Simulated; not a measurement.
# S4Cs2Pd3, r2SCAN: a self-consistent calculation at fixed positions

Program: an electronic-structure code (development build), plane waves with its own PAW datasets. The cell is strained, with displaced atoms. It was generated, and needn't be a real material.

## Input

Lengths are in Å, energies in eV and positions fractional. Keys for the starting density, mixing and convergence are left out.

```yaml
crystal:
  lattice:
    - [3.218466, 0.006741, 5.454099]
    - [3.224828, -7.200792, -0.011905]
    - [3.225223, -0.009412, -5.456576]
  atoms:
    - { symbol: S, position: [0.548784, 0.222484, 0.206175] }
    - { symbol: S, position: [0.219311, 0.227792, 0.531461] }
    - { symbol: S, position: [0.46607, 0.777579, 0.753305] }
    - { symbol: S, position: [0.765268, 0.782305, 0.459936] }
    - { symbol: Cs, position: [0.158938, 0.690452, 0.111035] }
    - { symbol: Cs, position: [0.852102, 0.303034, 0.84151] }
    - { symbol: Pd, position: [0.470695, 0.010684, 0.485103] }
    - { symbol: Pd, position: [0.023153, 0.007911, 0.493188] }
    - { symbol: Pd, position: [0.523954, 0.028, 0.002446] }
kpoints:
  mp_grid: { grid: [4, 3, 4], shift: [0.5, 0.5, 0.0] }
magnetization:
  spin_polarized: false
scf:
  occupations: { method: cold, width: 0.0644 }
  lower_state_search: "off"
hamiltonian:
  pseudopotentials: { kind: paw }
  xc: r2scan
basis:
  ecutwfc: 500
```

## Result

- Free energy: -35959.0906 eV per cell, -3995.4545 eV per atom (its zero depends on the PAW datasets)
- Energy extrapolated to zero smearing: -35959.0906 eV per cell
- Valence electrons: 96
- k-points at the start of the run: 24
- Spin: not polarised

Electrons near each atom are the smooth valence density's integral over a sphere (radii in Å: S 1.32, Cs 1.40, Pd 1.40). The spheres may overlap, only waves up to 11 Å⁻¹ are summed, and the values aren't ionic charges.

| Atom | Electrons |
|---|---|
| S 1 | 5.42 |
| S 2 | 5.44 |
| S 3 | 5.36 |
| S 4 | 5.24 |
| Cs 5 | 6.68 |
| Cs 6 | 6.68 |
| Pd 7 | 17.59 |
| Pd 8 | 17.27 |
| Pd 9 | 17.31 |

Long-wave Fourier components of the smooth valence density, as the integral over the cell of the density times exp(-iG·r), in electrons:

| h k l | d, Å | Re | Im |
|---|---|---|---|
| 0 1 0 | 7.199 | 48.0 | -4.93 |
| 1 0 -1 | 5.455 | -10.4 | 4.77 |
| 0 1 1 | 5.183 | -18.3 | -3.41 |
| 1 0 0 | 5.177 | -15.9 | -2.48 |
| 0 0 1 | 5.175 | -15.1 | -1.22 |
| 1 1 0 | 5.174 | -15.9 | -0.15 |
| 1 -1 -1 | 4.354 | -20.2 | 3.01 |
| 1 1 -1 | 4.342 | -16.4 | 9.83 |
| 0 2 1 | 3.635 | -18.5 | -5.66 |
| 1 -1 0 | 3.631 | -16.8 | -3.76 |
| 1 2 0 | 3.628 | -16.2 | 2.16 |
| 0 1 -1 | 3.627 | -16.5 | 1.44 |
| 0 2 0 | 3.600 | 19.4 | -7.51 |
| 1 1 1 | 3.222 | 6.49 | 10.2 |

This state isn't known to be the ground state.
